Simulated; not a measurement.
# Ho2Ni2F8, PBE: a self-consistent calculation at fixed positions

Program: an electronic-structure code (development build), plane waves with its own PAW datasets. The cell is a known structure type with other elements put in, at an estimated volume. It was generated, and needn't be a real material.

## Input

Lengths are in Å, energies in eV and positions fractional. Keys for the starting density, mixing and convergence are left out.

```yaml
crystal:
  lattice:
    - [3.923684, 0.0, 0.0]
    - [1.961842, -6.835858, 0.0]
    - [0.0, 0.0, -5.479064]
  atoms:
    - { symbol: Ho, position: [0.14581, 0.70838, 0.24417] }
    - { symbol: Ho, position: [0.85419, 0.29162, 0.74417] }
    - { symbol: Ni, position: [0.41216, 0.17568, 0.2805] }
    - { symbol: Ni, position: [0.58784, 0.82432, 0.7805] }
    - { symbol: F, position: [0.302, 0.396, 0.4826] }
    - { symbol: F, position: [0.698, 0.604, 0.9826] }
    - { symbol: F, position: [0.3329, 0.3342, 0.0107] }
    - { symbol: F, position: [0.6671, 0.6658, 0.5107] }
    - { symbol: F, position: [0.5243, 0.9514, 0.0939] }
    - { symbol: F, position: [0.4757, 0.0486, 0.5939] }
    - { symbol: F, position: [0.9202, 0.1596, 0.2853] }
    - { symbol: F, position: [0.0798, 0.8404, 0.7853] }
kpoints:
  mp_grid: { grid: [5, 3, 4], shift: [0.0, 0.0, 0.0] }
magnetization:
  spin_polarized: false
scf:
  occupations: { method: fermi_dirac }
  lower_state_search: "off"
hamiltonian:
  pseudopotentials: { kind: paw }
  xc: pbe
basis:
  ecutwfc: 420
```

## Result

- Free energy: -40788.0607 eV per cell, -3399.0051 eV per atom (its zero depends on the PAW datasets)
- Energy extrapolated to zero smearing: -40787.2462 eV per cell
- Valence electrons: 134
- k-points at the start of the run: 24
- Spin: not polarised

Electrons near each atom are the smooth valence density's integral over a sphere (radii in Å: Ho 1.40, Ni 1.38, F 0.96). The spheres may overlap, only waves up to 11 Å⁻¹ are summed, and the values aren't ionic charges.

| Atom | Electrons |
|---|---|
| Ho 1 | 18.83 |
| Ho 2 | 18.83 |
| Ni 3 | 18.77 |
| Ni 4 | 18.77 |
| F 5 | 6.75 |
| F 6 | 6.75 |
| F 7 | 6.76 |
| F 8 | 6.76 |
| F 9 | 6.78 |
| F 10 | 6.78 |
| F 11 | 6.73 |
| F 12 | 6.73 |

Long-wave Fourier components of the smooth valence density, as its integral over the cell times exp(-iG·r), in electrons:

| h k l | d, Å | Re | Im |
|---|---|---|---|
| 0 1 0 | 6.836 | 7.99 | 0.00 |
| 0 1 1 | 4.275 | -5.11 | 8.63 |
| 0 1 -1 | 4.275 | 5.11 | 8.63 |
| 1 0 0 | 3.771 | -17.5 | 0.00 |
| 1 1 0 | 3.771 | -17.5 | 0.00 |
| 0 2 0 | 3.418 | -40.7 | 0.00 |
| 1 0 1 | 3.107 | -31.9 | 3.01 |
| 1 0 -1 | 3.107 | 31.9 | 3.01 |
| 1 1 1 | 3.107 | 31.9 | -3.01 |
| 1 1 -1 | 3.107 | -31.9 | -3.01 |
| 1 -1 0 | 2.973 | -11.8 | 0.00 |
| 1 2 0 | 2.973 | -11.8 | 0.00 |
| 0 2 1 | 2.900 | -38.8 | 10.0 |
| 0 2 -1 | 2.900 | 38.8 | 10.0 |

This state isn't known to be the ground state.
